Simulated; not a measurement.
# DyRbS2, PBE: a self-consistent calculation at fixed positions

Program: an electronic-structure code (development build), plane waves with its own PAW datasets. The cell is a known structure type with other elements put in, then strained and with its atoms displaced. It was generated, and needn't be a real material.

## Input

Lengths are in Å, energies in eV and positions fractional. Keys for the starting density, mixing and convergence are left out.

```yaml
crystal:
  lattice:
    - [4.263224, 0.094027, -0.027099]
    - [-2.050182, 3.614946, 0.000217]
    - [-2.155451, 1.144677, 7.732023]
  atoms:
    - { symbol: Dy, position: [0.467989, 0.476447, 0.46023] }
    - { symbol: Rb, position: [0.004366, 0.038076, 0.004266] }
    - { symbol: S, position: [0.290183, 0.835723, 0.690972] }
    - { symbol: S, position: [0.786326, 0.260532, 0.306349] }
kpoints:
  mp_grid: { grid: [5, 5, 3], shift: [0.0, 0.0, 0.0] }
magnetization:
  spin_polarized: false
scf:
  occupations: { method: fermi_dirac }
  lower_state_search: "off"
hamiltonian:
  pseudopotentials: { kind: paw }
  xc: pbe
basis:
  ecutwfc: 420
```

## Result

- Free energy: -15679.5385 eV per cell, -3919.8846 eV per atom (its zero depends on the PAW datasets)
- Energy extrapolated to zero smearing: -15679.1404 eV per cell
- Valence electrons: 41
- k-points at the start of the run: 38
- Spin: not polarised

Electrons near each atom are the smooth valence density's integral over a sphere (radii in Å: Dy 1.40, Rb 1.40, S 1.32). The spheres may overlap, only waves up to 11 Å⁻¹ are summed, and the values aren't ionic charges.

| Atom | Electrons |
|---|---|
| Dy 1 | 17.81 |
| Rb 2 | 7.47 |
| S 3 | 5.21 |
| S 4 | 5.40 |

Long-wave Fourier components of the smooth valence density, as the integral over the cell of the density times exp(-iG·r), in electrons:

| h k l | d, Å | Re | Im |
|---|---|---|---|
| 0 0 1 | 7.722 | -13.8 | -4.68 |
| 0 0 2 | 3.861 | 12.5 | 6.65 |
| 1 0 0 | 3.697 | -8.85 | -2.95 |
| 0 1 0 | 3.618 | -7.40 | -3.87 |
| 1 0 -1 | 3.587 | 12.9 | 0.94 |
| 1 -1 -1 | 3.574 | -7.85 | 3.97 |
| 0 1 1 | 3.482 | 11.2 | 6.05 |
| 1 -1 0 | 3.442 | 12.1 | 1.34 |
| 1 0 1 | 3.129 | 21.4 | 4.17 |
| 0 1 -1 | 3.103 | 21.6 | -3.66 |
| 1 -1 -2 | 3.075 | 20.7 | -4.17 |
| 1 0 -2 | 2.938 | -4.52 | 2.85 |
| 0 1 2 | 2.862 | -3.79 | -9.20 |
| 1 -1 1 | 2.839 | -5.14 | -2.70 |

This state isn't known to be the ground state. Spin polarisation was switched off, and a magnetic state may lie much lower.
